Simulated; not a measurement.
# Zn2CuAs2O8, r2SCAN: a self-consistent calculation at fixed positions

Program: an electronic-structure code (development build), plane waves with its own PAW datasets. The cell is a slab in vacuum. It was generated, and needn't be a real material.

## Input

Lengths are in Å, energies in eV and positions fractional. Keys for the starting density, mixing and convergence are left out.

```yaml
crystal:
  lattice:
    - [5.246915, 0.0, 0.0]
    - [-2.062553, -4.820119, 0.0]
    - [0.0, 0.0, 16.965427]
  atoms:
    - { symbol: Zn, position: [0.857508, 0.268495, 0.090657] }
    - { symbol: Zn, position: [0.592229, 0.880856, 0.212142] }
    - { symbol: Cu, position: [0.95177, 0.658591, 0.322339] }
    - { symbol: As, position: [0.211565, 0.867795, 0.047193] }
    - { symbol: As, position: [0.240324, 0.25962, 0.251655] }
    - { symbol: O, position: [0.147096, 0.173975, 0.020057] }
    - { symbol: O, position: [0.282724, 0.95509, 0.271206] }
    - { symbol: O, position: [0.474188, 0.929322, 0.101606] }
    - { symbol: O, position: [0.954494, 0.179057, 0.188338] }
    - { symbol: O, position: [0.925423, 0.680422, 0.087539] }
    - { symbol: O, position: [0.476429, 0.442808, 0.200818] }
    - { symbol: O, position: [0.781658, 0.858337, 0.318001] }
    - { symbol: O, position: [0.199481, 0.40489, 0.327306] }
kpoints:
  mp_grid: { grid: [4, 4, 1], shift: [0.0, 0.5, 0.0] }
magnetization:
  spin_polarized: false
scf:
  occupations: { method: fermi_dirac }
  lower_state_search: "off"
hamiltonian:
  pseudopotentials: { kind: paw }
  xc: r2scan
basis:
  ecutwfc: 500
```

## Result

- Free energy: -27549.2120 eV per cell, -2119.1702 eV per atom (its zero depends on the PAW datasets)
- Energy extrapolated to zero smearing: -27549.1018 eV per cell
- Valence electrons: 121
- k-points at the start of the run: 8
- Spin: not polarised

Electrons near each atom are the smooth valence density's integral over a sphere (radii in Å: Zn 1.40, Cu 1.40, As 1.40, O 0.95). The spheres may overlap, only waves up to 11 Å⁻¹ are summed, and the values aren't ionic charges.

| Atom | Electrons |
|---|---|
| Zn 1 | 11.49 |
| Zn 2 | 11.51 |
| Cu 3 | 19.12 |
| As 4 | 16.40 |
| As 5 | 17.94 |
| O 6 | 5.60 |
| O 7 | 5.76 |
| O 8 | 5.93 |
| O 9 | 5.87 |
| O 10 | 5.85 |
| O 11 | 6.05 |
| O 12 | 5.67 |
| O 13 | 5.93 |

Long-wave Fourier components of the smooth valence density, as its integral over the cell times exp(-iG·r), in electrons:

| h k l | d, Å | Re | Im |
|---|---|---|---|
| 0 0 1 | 16.965 | 32.1 | -88.9 |
| 0 0 2 | 8.483 | -30.5 | -17.4 |
| 0 0 3 | 5.655 | 23.4 | 3.97 |
| 1 0 0 | 4.824 | 21.7 | -13.0 |
| 0 1 0 | 4.820 | 11.1 | 5.92 |
| 1 0 1 | 4.640 | -4.13 | -19.0 |
| 1 0 -1 | 4.640 | 7.04 | 4.71 |
| 0 1 1 | 4.637 | 20.1 | -9.41 |
| 0 1 -1 | 4.637 | 12.2 | -2.27 |
| 1 -1 0 | 4.378 | 0.58 | -5.17 |
| 0 0 4 | 4.241 | 12.2 | -38.6 |
| 1 -1 1 | 4.239 | -10.2 | -5.28 |
| 1 -1 -1 | 4.239 | -11.5 | 6.14 |
| 1 0 2 | 4.193 | 7.44 | 8.48 |

This state isn't known to be the ground state.
